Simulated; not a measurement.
# SrCoHGa, r2SCAN: a self-consistent calculation at fixed positions

Program: an electronic-structure code (development build), plane waves with its own PAW datasets. The cell is a known structure type with other elements put in, at an estimated volume. It was generated, and needn't be a real material.

## Input

Lengths are in Å, energies in eV and positions fractional. Keys for the starting density, mixing and convergence are left out.

```yaml
crystal:
  lattice:
    - [4.17756533, 0.0, 0.0]
    - [-2.08878266, 3.61788232, 0.0]
    - [0.0, 0.0, 4.83762225]
  atoms:
    - { symbol: Sr, position: [0.0, 0.0, 0.0] }
    - { symbol: Co, position: [0.3333, 0.6667, 0.4521] }
    - { symbol: H, position: [0.6667, 0.3333, 0.9366] }
    - { symbol: Ga, position: [0.6667, 0.3333, 0.6006] }
kpoints:
  mp_grid: { grid: [5, 5, 4], shift: [0.0, 0.0, 0.0] }
magnetization:
  spin_polarized: false
scf:
  occupations: { method: fermi_dirac, width: 0.0161 }
  lower_state_search: "off"
hamiltonian:
  pseudopotentials: { kind: paw }
  xc: r2scan
basis:
  ecutwfc: 500
```

## Result

- Free energy: -12492.0947 eV per cell, -3123.0237 eV per atom (its zero depends on the PAW datasets)
- Energy extrapolated to zero smearing: -12492.0936 eV per cell
- Valence electrons: 41
- k-points at the start of the run: 33
- Spin: not polarised

Electrons near each atom are the smooth valence density's integral over a sphere (radii in Å: Sr 1.40, Co 1.39, H 0.66, Ga 1.40). The spheres may overlap, only waves up to 11 Å⁻¹ are summed, and the values aren't ionic charges.

| Atom | Electrons |
|---|---|
| Sr 1 | 8.08 |
| Co 2 | 16.47 |
| H 3 | 0.72 |
| Ga 4 | 12.33 |

Long-wave Fourier components of the smooth valence density, as its integral over the cell times exp(-iG·r), in electrons:

| h k l | d, Å | Re | Im |
|---|---|---|---|
| 0 0 1 | 4.838 | -15.6 | 2.48 |
| 0 1 0 | 3.618 | -6.65 | 2.56 |
| 1 0 0 | 3.618 | -6.65 | -2.56 |
| 1 -1 0 | 3.618 | -6.66 | 2.56 |
| 0 1 1 | 2.897 | 21.5 | -5.54 |
| 0 1 -1 | 2.897 | 5.66 | -3.68 |
| 1 0 1 | 2.897 | 5.66 | 3.68 |
| 1 0 -1 | 2.897 | 21.5 | 5.54 |
| 1 -1 1 | 2.897 | 21.5 | -5.53 |
| 1 -1 -1 | 2.897 | 5.68 | -3.68 |
| 0 0 2 | 2.419 | 15.5 | -0.95 |
| 1 1 0 | 2.089 | 20.3 | 0.00 |
| 1 -2 0 | 2.089 | 20.3 | 0.00 |
| 2 -1 0 | 2.089 | 20.3 | 0.00 |

This state isn't known to be the ground state.
